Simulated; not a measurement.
# Sc2I6, PBE: a self-consistent calculation at fixed positions

Program: an electronic-structure code (development build), plane waves with its own PAW datasets. The cell is a known structure type with other elements put in, then strained and with its atoms displaced. It was generated, and needn't be a real material.

## Input

Lengths are in Å, energies in eV and positions fractional. Keys for the starting density, mixing and convergence are left out.

```yaml
crystal:
  lattice:
    - [4.626326, 7.547074, -0.142135]
    - [-4.342459, 7.383183, -0.151075]
    - [0.004948, -0.093698, 4.782651]
  atoms:
    - { symbol: Sc, position: [0.309214, 0.390051, 0.296016] }
    - { symbol: Sc, position: [0.685033, 0.633758, 0.722521] }
    - { symbol: I, position: [0.387595, 0.924408, 0.173628] }
    - { symbol: I, position: [0.105328, 0.228214, 0.773646] }
    - { symbol: I, position: [0.769185, 0.351578, 0.317993] }
    - { symbol: I, position: [0.648548, 0.008937, 0.699953] }
    - { symbol: I, position: [0.857007, 0.724198, 0.164259] }
    - { symbol: I, position: [0.311461, 0.642994, 0.816601] }
kpoints:
  mp_grid: { grid: [3, 3, 4], shift: [0.0, 0.5, 0.5] }
magnetization:
  spin_polarized: false
scf:
  occupations: { method: fermi_dirac }
  lower_state_search: "off"
hamiltonian:
  pseudopotentials: { kind: paw }
  xc: pbe
basis:
  ecutwfc: 420
```

## Result

- Free energy: -49353.1399 eV per cell, -6169.1425 eV per atom (its zero depends on the PAW datasets)
- Energy extrapolated to zero smearing: -49353.0953 eV per cell
- Valence electrons: 124
- k-points at the start of the run: 18
- Spin: not polarised

Electrons near each atom are the smooth valence density's integral over a sphere (radii in Å: Sc 1.40, I 1.40). The spheres may overlap, only waves up to 11 Å⁻¹ are summed, and the values aren't ionic charges.

| Atom | Electrons |
|---|---|
| Sc 1 | 9.05 |
| Sc 2 | 9.24 |
| I 3 | 15.06 |
| I 4 | 15.02 |
| I 5 | 15.08 |
| I 6 | 15.07 |
| I 7 | 15.09 |
| I 8 | 15.04 |

Long-wave Fourier components of the smooth valence density, as its integral over the cell times exp(-iG·r), in electrons:

| h k l | d, Å | Re | Im |
|---|---|---|---|
| 1 0 0 | 7.813 | -10.5 | 6.03 |
| 0 1 0 | 7.559 | -3.78 | 6.85 |
| 1 1 0 | 7.457 | -16.6 | -13.1 |
| 0 0 1 | 4.780 | 7.09 | 2.99 |
| 1 -1 0 | 4.482 | -6.31 | 12.8 |
| 2 1 0 | 4.418 | -8.18 | -14.9 |
| 1 2 0 | 4.280 | -30.7 | -5.55 |
| 1 0 -1 | 4.110 | -5.37 | -10.5 |
| 1 1 -1 | 4.098 | -2.59 | -5.50 |
| 0 1 -1 | 4.082 | 2.54 | 10.3 |
| 1 0 1 | 4.045 | 9.69 | -13.6 |
| 0 1 1 | 3.999 | 3.30 | 21.4 |
| 1 1 1 | 3.954 | -6.02 | -0.27 |
| 2 0 0 | 3.906 | -32.5 | 11.4 |

This state isn't known to be the ground state.
